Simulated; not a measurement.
# Ni4Lu2, a composed functional: a self-consistent calculation at fixed positions

Program: an electronic-structure code (development build), plane waves with its own PAW datasets. The cell is a known structure type with other elements put in, then strained and with its atoms displaced. It was generated, and needn't be a real material.

## Input

Lengths are in Å, energies in eV and positions fractional. Keys for the starting density, mixing and convergence are left out.

```yaml
crystal:
  lattice:
    - [-0.055635, 3.687664, 3.539601]
    - [3.773905, 0.060613, 3.423354]
    - [3.874725, 3.672237, -0.040208]
  atoms:
    - { symbol: Ni, position: [0.604963, 0.633474, 0.61643] }
    - { symbol: Ni, position: [0.153208, 0.615896, 0.580088] }
    - { symbol: Ni, position: [0.653007, 0.645199, 0.093846] }
    - { symbol: Ni, position: [0.687475, 0.127391, 0.577209] }
    - { symbol: Lu, position: [0.018211, 0.025818, 0.010586] }
    - { symbol: Lu, position: [0.214783, 0.289469, 0.235221] }
kpoints:
  mp_grid: { grid: [4, 5, 4], shift: [0.0, 0.0, 0.0] }
magnetization:
  spin_polarized: false
scf:
  occupations: { method: fermi_dirac, width: 0.0195 }
  lower_state_search: "off"
hamiltonian:
  pseudopotentials: { kind: paw }
  xc: { exchange: r2scan, correlation: pbe }
basis:
  ecutwfc: 500
```

## Result

- Free energy: -52862.7413 eV per cell, -8810.4569 eV per atom (its zero depends on the PAW datasets)
- Energy extrapolated to zero smearing: -52862.7391 eV per cell
- Valence electrons: 122
- k-points at the start of the run: 42
- Spin: not polarised

Electrons near each atom are the smooth valence density's integral over a sphere (radii in Å: Ni 1.38, Lu 1.40). The spheres may overlap, only waves up to 11 Å⁻¹ are summed, and the values aren't ionic charges.

| Atom | Electrons |
|---|---|
| Ni 1 | 17.60 |
| Ni 2 | 17.67 |
| Ni 3 | 17.63 |
| Ni 4 | 17.69 |
| Lu 5 | 22.92 |
| Lu 6 | 22.96 |

Long-wave Fourier components of the smooth valence density, as its integral over the cell times exp(-iG·r), in electrons:

| h k l | d, Å | Re | Im |
|---|---|---|---|
| 1 0 0 | 4.300 | 6.35 | 1.87 |
| 0 0 1 | 4.269 | -4.02 | -5.02 |
| 1 1 1 | 4.212 | -6.11 | -6.51 |
| 0 1 0 | 4.118 | -5.74 | 0.27 |
| 0 1 1 | 3.849 | -0.55 | -1.19 |
| 1 0 1 | 3.649 | 0.04 | -9.10 |
| 1 1 0 | 3.499 | 3.56 | -5.20 |
| 1 1 2 | 2.665 | 29.0 | 0.74 |
| 1 0 -1 | 2.646 | 30.7 | 4.34 |
| 1 -1 0 | 2.631 | 30.9 | 17.2 |
| 2 1 1 | 2.553 | 27.0 | -14.9 |
| 1 2 1 | 2.535 | 28.0 | -9.76 |
| 0 1 -1 | 2.498 | 30.3 | -2.86 |
| 0 1 2 | 2.320 | 27.9 | 29.2 |

This state isn't known to be the ground state.
